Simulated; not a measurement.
# AgO2Fe, a composed functional: a self-consistent calculation at fixed positions

Program: an electronic-structure code (development build), plane waves with its own PAW datasets. The cell is strained, with displaced atoms. It was generated, and needn't be a real material.

## Input

Lengths are in Å, energies in eV and positions fractional. Keys for the starting density, mixing and convergence are left out.

```yaml
crystal:
  lattice:
    - [2.892946, 0.020144, 0.004539]
    - [-1.429027, 2.634435, -0.04741]
    - [-1.431403, 0.765147, 6.353106]
  atoms:
    - { symbol: Ag, position: [0.032325, 0.008702, 0.011386], spin: 0.0 }
    - { symbol: O, position: [0.129198, 0.936201, 0.325571], spin: 0.0 }
    - { symbol: O, position: [0.915587, 0.137947, 0.668913], spin: 0.0 }
    - { symbol: Fe, position: [0.504836, 0.503386, 0.500535], spin: 4.0 }
kpoints:
  mp_grid: { grid: [4, 4, 2], shift: [0, 0, 0] }
magnetization:
  spin_polarized: true
scf:
  occupations: { method: fermi_dirac, width: 0.0284 }
hamiltonian:
  pseudopotentials: { kind: paw }
  xc: { preset: r2scan0, exx: 0.18 }
basis:
  ecutwfc: 500
```

## Result

The hybrid ran on the mesh above. Its free energy and density were then corrected to a 7×7×3 mesh, by adding the change that an r2SCAN run showed between the two meshes.

- Free energy: -13224.0456 eV per cell, -3306.0114 eV per atom (its zero depends on the PAW datasets)
- Valence electrons: 47
- k-points at the start of the run: 20
- Spin: collinear
- Total spin moment of the cell: about 5.0 μB

Electrons near each atom are the smooth valence density's integral over a sphere (radii in Å: Ag 1.40, O 0.95, Fe 1.40). The spheres may overlap, only waves up to 11 Å⁻¹ are summed, and the values aren't ionic charges. The spin moments are the program's own, from other spheres that don't overlap.

| Atom | Electrons | Spin moment, μB |
|---|---|---|
| Ag 1 | 18.17 | 0.02 |
| O 2 | 5.78 | 0.29 |
| O 3 | 5.75 | 0.32 |
| Fe 4 | 15.72 | 4.01 |

Long-wave Fourier components of the smooth valence density, as its integral over the cell times exp(-iG·r), in electrons:

| h k l | d, Å | Re | Im |
|---|---|---|---|
| 0 0 1 | 6.368 | -2.72 | -1.26 |
| 0 0 2 | 3.184 | 19.4 | -2.15 |
| 0 1 0 | 2.630 | 7.50 | -1.94 |
| 0 1 1 | 2.526 | 22.0 | -1.86 |
| 1 0 0 | 2.526 | 6.83 | -2.78 |
| 1 -1 -1 | 2.495 | 6.50 | -0.34 |
| 1 0 -1 | 2.474 | 21.9 | -1.89 |
| 1 -1 0 | 2.451 | 22.3 | -1.47 |
| 0 1 -1 | 2.346 | 13.3 | 1.67 |
| 1 0 1 | 2.239 | 12.1 | -2.14 |
| 1 -1 -2 | 2.214 | 12.1 | -0.45 |
| 0 1 2 | 2.140 | -5.94 | -0.33 |
| 1 0 -2 | 2.135 | -5.88 | 0.76 |
| 1 -1 1 | 2.124 | -6.28 | -2.58 |

This state isn't known to be the ground state. A hybrid can settle in a wrong state on a partly filled d or f shell, so these values are doubtful.
